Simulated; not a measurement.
# Br3S4, BLYP: a self-consistent calculation at fixed positions

Program: an electronic-structure code (development build), plane waves with its own PAW datasets. The cell is a crystal's, with a point defect. It was generated, and needn't be a real material.

## Input

Lengths are in Å, energies in eV and positions fractional. Keys for the starting density, mixing and convergence are left out.

```yaml
crystal:
  lattice:
    - [-13.466259, -0.179517, 0.081909]
    - [-0.061089, -3.362819, 2.550584]
    - [0.029242, 3.360523, 2.547612]
  atoms:
    - { symbol: Br, position: [0.150213, 0.051325, 0.876159] }
    - { symbol: Br, position: [0.657032, 0.454919, 0.538816] }
    - { symbol: Br, position: [0.338591, 0.583036, 0.486861] }
    - { symbol: S, position: [0.944575, 0.198082, 0.450485] }
    - { symbol: S, position: [0.045314, 0.398297, 0.20746] }
    - { symbol: S, position: [0.541701, 0.683287, 0.880295] }
    - { symbol: S, position: [0.44551, 0.933399, 0.686595] }
kpoints:
  mp_grid: { grid: [2, 5, 5], shift: [0.5, 0.0, 0.5] }
magnetization:
  spin_polarized: false
scf:
  occupations: { method: gaussian, width: 0.0195 }
  lower_state_search: "off"
hamiltonian:
  pseudopotentials: { kind: paw }
  xc: blyp
total_charge: 1
basis:
  ecutwfc: 420
```

## Result

- Free energy: -12011.1380 eV per cell, -1715.8769 eV per atom (its zero depends on the PAW datasets)
- Energy extrapolated to zero smearing: -12011.1371 eV per cell
- Valence electrons: 44
- k-points at the start of the run: 25
- Spin: not polarised

Electrons near each atom are the smooth valence density's integral over a sphere (radii in Å: Br 1.40, S 1.32). The spheres may overlap, only waves up to 11 Å⁻¹ are summed, and the values aren't ionic charges.

| Atom | Electrons |
|---|---|
| Br 1 | 5.98 |
| Br 2 | 6.03 |
| Br 3 | 6.13 |
| S 4 | 5.07 |
| S 5 | 5.22 |
| S 6 | 5.50 |
| S 7 | 5.58 |

Long-wave Fourier components of the smooth valence density, as its integral over the cell times exp(-iG·r), in electrons:

| h k l | d, Å | Re | Im |
|---|---|---|---|
| 1 0 0 | 13.462 | -3.36 | -5.55 |
| 2 0 0 | 6.731 | 9.52 | -4.41 |
| 3 0 0 | 4.487 | 4.48 | -1.14 |
| 0 1 0 | 4.063 | -3.58 | -1.09 |
| 0 0 1 | 4.061 | -6.49 | 4.88 |
| 1 1 0 | 3.918 | 4.69 | -14.4 |
| 1 0 -1 | 3.894 | 1.35 | 5.77 |
| 1 0 1 | 3.881 | 3.49 | -10.7 |
| 1 -1 0 | 3.862 | 1.13 | 6.99 |
| 2 1 0 | 3.519 | -0.59 | 0.95 |
| 2 0 -1 | 3.487 | -0.24 | -6.29 |
| 2 0 1 | 3.467 | 3.06 | -6.74 |
| 2 -1 0 | 3.439 | 3.46 | 1.86 |
| 4 0 0 | 3.365 | -3.21 | 2.40 |

This state isn't known to be the ground state.
